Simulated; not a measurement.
# Se4CrNb2Co2N4C2, r2SCAN: a self-consistent calculation at fixed positions

Program: an electronic-structure code (development build), plane waves with its own PAW datasets. The cell is a stack of two films. It was generated, and needn't be a real material.

## Input

Lengths are in Å, energies in eV and positions fractional. Keys for the starting density, mixing and convergence are left out.

```yaml
crystal:
  lattice:
    - [3.203264, 0.024998, -0.002908]
    - [0.756636, -10.161559, 0.12231]
    - [-0.006482, -0.089927, 7.183807]
  atoms:
    - { symbol: Se, position: [0.981133, 0.776023, 0.172579] }
    - { symbol: Se, position: [0.588885, 0.567225, 0.446393] }
    - { symbol: Cr, position: [0.36523, 0.938819, 0.057102] }
    - { symbol: Se, position: [0.188232, 0.30132, 0.200967] }
    - { symbol: Se, position: [0.366826, 0.036575, 0.38439] }
    - { symbol: Nb, position: [0.41008, 0.830266, 0.481091] }
    - { symbol: Nb, position: [0.079122, 0.524842, 0.124495] }
    - { symbol: Co, position: [0.119295, 0.452898, 0.771607] }
    - { symbol: Co, position: [0.023577, 0.948596, 0.761431] }
    - { symbol: "N", position: [0.600494, 0.325173, 0.646838] }
    - { symbol: "N", position: [0.534481, 0.827799, 0.886925] }
    - { symbol: "N", position: [0.545141, 0.065002, 0.665451] }
    - { symbol: "N", position: [0.551435, 0.576912, 0.887072] }
    - { symbol: C, position: [0.57724, 0.196684, 0.673522] }
    - { symbol: C, position: [0.576706, 0.712604, 0.895888] }
kpoints:
  mp_grid: { grid: [6, 2, 3], shift: [0.5, 0.5, 0.5] }
magnetization:
  spin_polarized: false
scf:
  occupations: { method: fermi_dirac }
  lower_state_search: "off"
hamiltonian:
  pseudopotentials: { kind: paw }
  xc: r2scan
total_charge: 1
basis:
  ecutwfc: 500
```

## Result

- Free energy: -46728.5516 eV per cell, -3115.2368 eV per atom (its zero depends on the PAW datasets)
- Energy extrapolated to zero smearing: -46728.3487 eV per cell
- Valence electrons: 165
- k-points at the start of the run: 18
- Spin: not polarised

Electrons near each atom are the smooth valence density's integral over a sphere (radii in Å: Se 1.40, Cr 1.40, Nb 1.40, Co 1.39, N 1.02, C 1.06). The spheres may overlap, only waves up to 11 Å⁻¹ are summed, and the values aren't ionic charges.

| Atom | Electrons |
|---|---|
| Se 1 | 15.39 |
| Se 2 | 14.95 |
| Cr 3 | 13.98 |
| Se 4 | 14.96 |
| Se 5 | 15.39 |
| Nb 6 | 11.43 |
| Nb 7 | 11.29 |
| Co 8 | 16.21 |
| Co 9 | 16.75 |
| N 10 | 4.99 |
| N 11 | 5.67 |
| N 12 | 5.12 |
| N 13 | 5.04 |
| C 14 | 4.48 |
| C 15 | 5.00 |

Long-wave Fourier components of the smooth valence density, as its integral over the cell times exp(-iG·r), in electrons:

| h k l | d, Å | Re | Im |
|---|---|---|---|
| 0 1 0 | 10.165 | 5.31 | 21.6 |
| 0 0 1 | 7.182 | 1.50 | -4.97 |
| 0 1 1 | 5.935 | -0.12 | 8.58 |
| 0 1 -1 | 5.799 | -8.93 | 5.98 |
| 0 2 0 | 5.082 | 29.8 | 24.7 |
| 0 2 1 | 4.198 | -14.3 | 38.5 |
| 0 2 -1 | 4.101 | 2.53 | -5.60 |
| 0 0 2 | 3.591 | -19.0 | -3.60 |
| 0 1 2 | 3.413 | -4.93 | 21.1 |
| 0 3 0 | 3.388 | -1.15 | 13.0 |
| 0 1 -2 | 3.360 | 11.2 | 17.1 |
| 1 0 0 | 3.196 | -2.33 | -29.8 |
| 1 1 0 | 3.109 | -20.2 | -10.4 |
| 0 3 1 | 3.094 | -0.20 | -0.77 |

This state isn't known to be the ground state.
